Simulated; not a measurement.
# Pd4Dy3Ge4, PBE: a self-consistent calculation at fixed positions

Program: an electronic-structure code (development build), plane waves with its own PAW datasets. The cell is a known structure type with other elements put in, then strained and with its atoms displaced. It was generated, and needn't be a real material.

## Input

Lengths are in Å, energies in eV and positions fractional. Keys for the starting density, mixing and convergence are left out.

```yaml
crystal:
  lattice:
    - [0.010619, -0.057754, 4.251523]
    - [0.014287, -6.738388, 0.091547]
    - [7.014225, 3.383106, -2.153905]
  atoms:
    - { symbol: Pd, position: [0.344374, 0.149232, 0.64613] }
    - { symbol: Pd, position: [0.671225, 0.852374, 0.342214] }
    - { symbol: Pd, position: [0.354446, 0.475468, 0.657571] }
    - { symbol: Pd, position: [0.652987, 0.47262, 0.359243] }
    - { symbol: Dy, position: [0.144832, 0.103838, 0.260257] }
    - { symbol: Dy, position: [0.851428, 0.889355, 0.726842] }
    - { symbol: Ge, position: [0.259437, 0.725385, 0.444019] }
    - { symbol: Ge, position: [0.7647, 0.267632, 0.557614] }
    - { symbol: Dy, position: [0.953005, 0.505844, 0.017163] }
    - { symbol: Ge, position: [0.500338, 0.809867, 0.981683] }
    - { symbol: Ge, position: [0.47035, 0.143804, 0.973026] }
kpoints:
  mp_grid: { grid: [5, 3, 3], shift: [0.5, 0.0, 0.0] }
magnetization:
  spin_polarized: false
scf:
  occupations: { method: fermi_dirac }
  lower_state_search: "off"
hamiltonian:
  pseudopotentials: { kind: paw }
  xc: pbe
basis:
  ecutwfc: 420
```

## Result

- Free energy: -76882.4853 eV per cell, -6989.3168 eV per atom (its zero depends on the PAW datasets)
- Energy extrapolated to zero smearing: -76881.3223 eV per cell
- Valence electrons: 188
- k-points at the start of the run: 23
- Spin: not polarised

Electrons near each atom are the smooth valence density's integral over a sphere (radii in Å: Pd 1.40, Dy 1.40, Ge 1.40). The spheres may overlap, only waves up to 11 Å⁻¹ are summed, and the values aren't ionic charges.

| Atom | Electrons |
|---|---|
| Pd 1 | 17.95 |
| Pd 2 | 17.59 |
| Pd 3 | 17.81 |
| Pd 4 | 17.45 |
| Dy 5 | 18.01 |
| Dy 6 | 18.06 |
| Ge 7 | 13.27 |
| Ge 8 | 13.52 |
| Dy 9 | 17.88 |
| Ge 10 | 13.24 |
| Ge 11 | 13.23 |

Long-wave Fourier components of the smooth valence density, as its integral over the cell times exp(-iG·r), in electrons:

| h k l | d, Å | Re | Im |
|---|---|---|---|
| 0 0 1 | 7.027 | -23.1 | 2.02 |
| 0 1 0 | 6.085 | 6.43 | -2.32 |
| 0 1 -1 | 6.065 | -5.46 | 3.73 |
| 1 0 0 | 4.074 | -20.4 | 3.70 |
| 1 0 -1 | 4.063 | 1.49 | 6.63 |
| 0 1 1 | 3.853 | 10.5 | 6.32 |
| 0 1 -2 | 3.838 | 3.91 | -1.13 |
| 1 1 -1 | 3.639 | 3.22 | -5.18 |
| 1 -1 0 | 3.551 | 9.38 | -5.64 |
| 0 0 2 | 3.513 | 6.10 | 0.76 |
| 0 2 -1 | 3.368 | 19.5 | -5.09 |
| 1 1 0 | 3.240 | -14.9 | -3.88 |
| 1 1 -2 | 3.223 | -22.7 | -13.1 |
| 1 -1 1 | 3.172 | -21.0 | -0.24 |

This state isn't known to be the ground state.
